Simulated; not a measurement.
# Cs2Y2Cd2Se6, PBE: a self-consistent calculation at fixed positions

Program: an electronic-structure code (development build), plane waves with its own PAW datasets. The cell is strained, with displaced atoms. It was generated, and needn't be a real material.

## Input

Lengths are in Å, energies in eV and positions fractional. Keys for the starting density, mixing and convergence are left out.

```yaml
crystal:
  lattice:
    - [4.137586, -0.054127, 0.088951]
    - [2.169797, -8.127991, 0.1047]
    - [-0.232186, 0.084242, -11.2571]
  atoms:
    - { symbol: Cs, position: [0.715177, 0.530143, 0.742524] }
    - { symbol: Cs, position: [0.257563, 0.477771, 0.260534] }
    - { symbol: "Y", position: [0.047533, 0.99207, 0.001923] }
    - { symbol: "Y", position: [0.992029, 0.008024, 0.502544] }
    - { symbol: Cd, position: [0.449545, 0.072153, 0.758533] }
    - { symbol: Cd, position: [0.550218, 0.900404, 0.258142] }
    - { symbol: Se, position: [0.378056, 0.234392, 0.960181] }
    - { symbol: Se, position: [0.599756, 0.752352, 0.456842] }
    - { symbol: Se, position: [0.620872, 0.775015, 0.045679] }
    - { symbol: Se, position: [0.388047, 0.249666, 0.539444] }
    - { symbol: Se, position: [0.078633, 0.874434, 0.748255] }
    - { symbol: Se, position: [0.950918, 0.104175, 0.246677] }
kpoints:
  mp_grid: { grid: [5, 3, 2], shift: [0.0, 0.0, 0.5] }
magnetization:
  spin_polarized: false
scf:
  occupations: { method: fermi_dirac }
  lower_state_search: "off"
hamiltonian:
  pseudopotentials: { kind: paw }
  xc: pbe
basis:
  ecutwfc: 420
```

## Result

- Free energy: -68378.1640 eV per cell, -5698.1803 eV per atom (its zero depends on the PAW datasets)
- Energy extrapolated to zero smearing: -68378.1640 eV per cell
- Valence electrons: 176
- k-points at the start of the run: 15
- Spin: not polarised

Electrons near each atom are the smooth valence density's integral over a sphere (radii in Å: Cs 1.40, Y 1.40, Cd 1.40, Se 1.40). The spheres may overlap, only waves up to 11 Å⁻¹ are summed, and the values aren't ionic charges.

| Atom | Electrons |
|---|---|
| Cs 1 | 6.69 |
| Cs 2 | 6.69 |
| Y 3 | 8.86 |
| Y 4 | 8.74 |
| Cd 5 | 18.80 |
| Cd 6 | 18.88 |
| Se 7 | 15.06 |
| Se 8 | 15.06 |
| Se 9 | 15.15 |
| Se 10 | 15.02 |
| Se 11 | 15.12 |
| Se 12 | 15.11 |

Long-wave Fourier components of the smooth valence density, as its integral over the cell times exp(-iG·r), in electrons:

| h k l | d, Å | Re | Im |
|---|---|---|---|
| 0 0 1 | 11.249 | -0.78 | -0.87 |
| 0 1 0 | 8.098 | 63.1 | 4.50 |
| 0 1 -1 | 6.617 | -7.85 | -0.54 |
| 0 1 1 | 6.529 | 16.6 | -0.55 |
| 0 0 2 | 5.624 | -9.52 | 2.22 |
| 0 1 -2 | 4.650 | -19.7 | -6.22 |
| 0 1 2 | 4.589 | -19.4 | -3.71 |
| 0 2 0 | 4.049 | -10.0 | 4.32 |
| 1 1 0 | 4.030 | -29.0 | -5.04 |
| 1 0 0 | 3.982 | -32.9 | -4.82 |
| 1 1 -1 | 3.848 | 11.3 | -1.19 |
| 0 2 -1 | 3.827 | -5.90 | -1.24 |
| 1 0 -1 | 3.798 | -17.6 | -0.99 |
| 0 2 1 | 3.793 | 7.45 | 2.38 |

This state isn't known to be the ground state.
